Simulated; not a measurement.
# Ag2Ti2, a composed functional: a self-consistent calculation at fixed positions

Program: an electronic-structure code (development build), plane waves with its own PAW datasets. The cell is strained, with displaced atoms. It was generated, and needn't be a real material.

## Input

Lengths are in Å, energies in eV and positions fractional. Keys for the starting density, mixing and convergence are left out.

```yaml
crystal:
  lattice:
    - [5.747659, -0.080653, -0.100237]
    - [-0.040327, 2.857446, 0.004666]
    - [-0.070411, 0.006555, 4.115444]
  atoms:
    - { symbol: Ag, position: [0.016427, 0.061667, 0.00036] }
    - { symbol: Ag, position: [0.506527, 0.030541, 0.945583] }
    - { symbol: Ti, position: [0.288265, 0.454843, 0.56938] }
    - { symbol: Ti, position: [0.743143, 0.486168, 0.427716] }
kpoints:
  mp_grid: { grid: [3, 6, 5], shift: [0.5, 0.5, 0.5] }
magnetization:
  spin_polarized: false
scf:
  occupations: { method: fermi_dirac }
  lower_state_search: "off"
hamiltonian:
  pseudopotentials: { kind: paw }
  xc: { exchange: { pbe: 0.52, slater: 0.48 }, correlation: lyp }
basis:
  ecutwfc: 420
```

## Result

- Free energy: -19926.6434 eV per cell, -4981.6609 eV per atom (its zero depends on the PAW datasets)
- Energy extrapolated to zero smearing: -19926.5561 eV per cell
- Valence electrons: 62
- k-points at the start of the run: 45
- Spin: not polarised

Electrons near each atom are the smooth valence density's integral over a sphere (radii in Å: Ag 1.40, Ti 1.40). The spheres may overlap, only waves up to 11 Å⁻¹ are summed, and the values aren't ionic charges.

| Atom | Electrons |
|---|---|
| Ag 1 | 18.25 |
| Ag 2 | 18.48 |
| Ti 3 | 11.12 |
| Ti 4 | 10.88 |

Long-wave Fourier components of the smooth valence density, as its integral over the cell times exp(-iG·r), in electrons:

| h k l | d, Å | Re | Im |
|---|---|---|---|
| 1 0 0 | 5.743 | -2.96 | -0.76 |
| 0 0 1 | 4.114 | 13.1 | 4.89 |
| 1 0 -1 | 3.400 | -3.80 | 4.25 |
| 1 0 1 | 3.291 | 9.25 | -6.20 |
| 2 0 0 | 2.872 | 10.9 | -0.85 |
| 0 1 0 | 2.857 | 9.57 | -9.50 |
| 1 -1 0 | 2.587 | 2.63 | 0.61 |
| 1 1 0 | 2.530 | -0.41 | -2.56 |
| 2 0 -1 | 2.394 | 30.9 | -8.70 |
| 0 1 1 | 2.349 | 30.0 | -0.23 |
| 0 1 -1 | 2.344 | 27.7 | -7.16 |
| 2 0 1 | 2.317 | 27.7 | -1.08 |
| 1 -1 -1 | 2.208 | 1.88 | 3.77 |
| 1 -1 1 | 2.172 | -5.73 | 0.04 |

This state isn't known to be the ground state.
